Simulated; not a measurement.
# HoAs, PBE: a self-consistent calculation at fixed positions

Program: an electronic-structure code (development build), plane waves with its own PAW datasets. The cell is a known structure type with other elements put in, at an estimated volume. It was generated, and needn't be a real material.

## Input

Lengths are in Å, energies in eV and positions fractional. Keys for the starting density, mixing and convergence are left out.

```yaml
crystal:
  lattice:
    - [0.0, 2.90532, 2.90532]
    - [2.90532, 0.0, 2.90532]
    - [2.90532, 2.90532, 0.0]
  atoms:
    - { symbol: Ho, position: [0.0, 0.0, 0.0] }
    - { symbol: As, position: [0.5, 0.5, 0.5] }
kpoints:
  mp_grid: { grid: [5, 5, 5], shift: [0.0, 0.0, 0.0] }
magnetization:
  spin_polarized: false
scf:
  occupations: { method: fermi_dirac, width: 0.0298 }
  lower_state_search: "off"
hamiltonian:
  pseudopotentials: { kind: paw }
  xc: pbe
basis:
  ecutwfc: 420
```

## Result

- Free energy: -16175.3274 eV per cell, -8087.6637 eV per atom (its zero depends on the PAW datasets)
- Energy extrapolated to zero smearing: -16175.2666 eV per cell
- Valence electrons: 36
- k-points at the start of the run: 10
- Spin: not polarised

Electrons near each atom are the smooth valence density's integral over a sphere (radii in Å: Ho 1.40, As 1.40). The spheres may overlap, only waves up to 11 Å⁻¹ are summed, and the values aren't ionic charges.

| Atom | Electrons |
|---|---|
| Ho 1 | 18.91 |
| As 2 | 14.15 |

Long-wave Fourier components of the smooth valence density, as its integral over the cell times exp(-iG·r), in electrons:

| h k l | d, Å | Re | Im |
|---|---|---|---|
| 0 1 0 | 3.355 | 3.70 | 0.00 |
| 1 0 0 | 3.355 | 3.70 | 0.00 |
| 0 0 1 | 3.355 | 3.70 | 0.00 |
| 1 1 1 | 3.355 | 3.70 | 0.00 |
| 0 1 1 | 2.905 | 23.1 | 0.00 |
| 1 0 1 | 2.905 | 23.1 | 0.00 |
| 1 1 0 | 2.905 | 23.1 | 0.00 |
| 0 1 -1 | 2.054 | 17.0 | 0.00 |
| 1 0 -1 | 2.054 | 17.0 | 0.00 |
| 1 1 2 | 2.054 | 17.0 | 0.00 |
| 1 2 1 | 2.054 | 17.0 | 0.00 |
| 1 -1 0 | 2.054 | 17.0 | 0.00 |
| 2 1 1 | 2.054 | 17.0 | 0.00 |
| 0 2 1 | 1.752 | 1.75 | 0.00 |

This state isn't known to be the ground state.
